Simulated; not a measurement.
# YbS2Sb2, HSE06: a self-consistent calculation at fixed positions

Program: an electronic-structure code (development build), plane waves with its own PAW datasets. The cell is a known structure type with other elements put in, at an estimated volume. It was generated, and needn't be a real material.

## Input

Lengths are in Å, energies in eV and positions fractional. Keys for the starting density, mixing and convergence are left out.

```yaml
crystal:
  lattice:
    - [4.711461, 0.0, 0.0]
    - [-2.355731, 4.080248, 0.0]
    - [0.0, 0.0, 7.750677]
  atoms:
    - { symbol: Yb, position: [0.0, 0.0, 0.0] }
    - { symbol: S, position: [0.3333, 0.6667, 0.62] }
    - { symbol: S, position: [0.6667, 0.3333, 0.38] }
    - { symbol: Sb, position: [0.3333, 0.6667, 0.26] }
    - { symbol: Sb, position: [0.6667, 0.3333, 0.74] }
kpoints:
  mp_grid: { grid: [3, 3, 1], shift: [0, 0, 0] }
magnetization:
  spin_polarized: false
scf:
  occupations: { method: fermi_dirac }
hamiltonian:
  pseudopotentials: { kind: paw }
  xc: hse06
basis:
  ecutwfc: 420
```

## Result

The hybrid ran on the mesh above. Its free energy and density were then corrected to a 5×5×3 mesh, by adding the change that a PBE run showed between the two meshes.

- Free energy: -28575.3325 eV per cell, -5715.0665 eV per atom (its zero depends on the PAW datasets)
- Valence electrons: 66
- k-points at the start of the run: 4
- Spin: not polarised

Electrons near each atom are the smooth valence density's integral over a sphere (radii in Å: Yb 1.40, S 1.32, Sb 1.40). The spheres may overlap, only waves up to 11 Å⁻¹ are summed, and the values aren't ionic charges.

| Atom | Electrons |
|---|---|
| Yb 1 | 22.00 |
| S 2 | 5.10 |
| S 3 | 5.10 |
| Sb 4 | 12.88 |
| Sb 5 | 12.88 |

Long-wave Fourier components of the smooth valence density, as its integral over the cell times exp(-iG·r), in electrons:

| h k l | d, Å | Re | Im |
|---|---|---|---|
| 0 0 1 | 7.751 | 12.8 | 0.00 |
| 1 0 0 | 4.080 | 4.35 | 0.00 |
| 0 1 0 | 4.080 | 4.35 | 0.00 |
| 1 -1 0 | 4.080 | 4.34 | 0.00 |
| 0 0 2 | 3.875 | -1.77 | 0.00 |
| 1 0 1 | 3.611 | 7.72 | 0.00 |
| 1 0 -1 | 3.611 | 34.5 | 0.00 |
| 0 1 1 | 3.611 | 34.5 | 0.00 |
| 0 1 -1 | 3.611 | 7.72 | 0.00 |
| 1 -1 1 | 3.611 | 34.5 | 0.00 |
| 1 -1 -1 | 3.611 | 7.74 | 0.00 |
| 1 0 2 | 2.810 | 21.9 | 0.00 |
| 1 0 -2 | 2.810 | 26.3 | 0.00 |
| 0 1 2 | 2.810 | 26.3 | 0.00 |

This state isn't known to be the ground state.
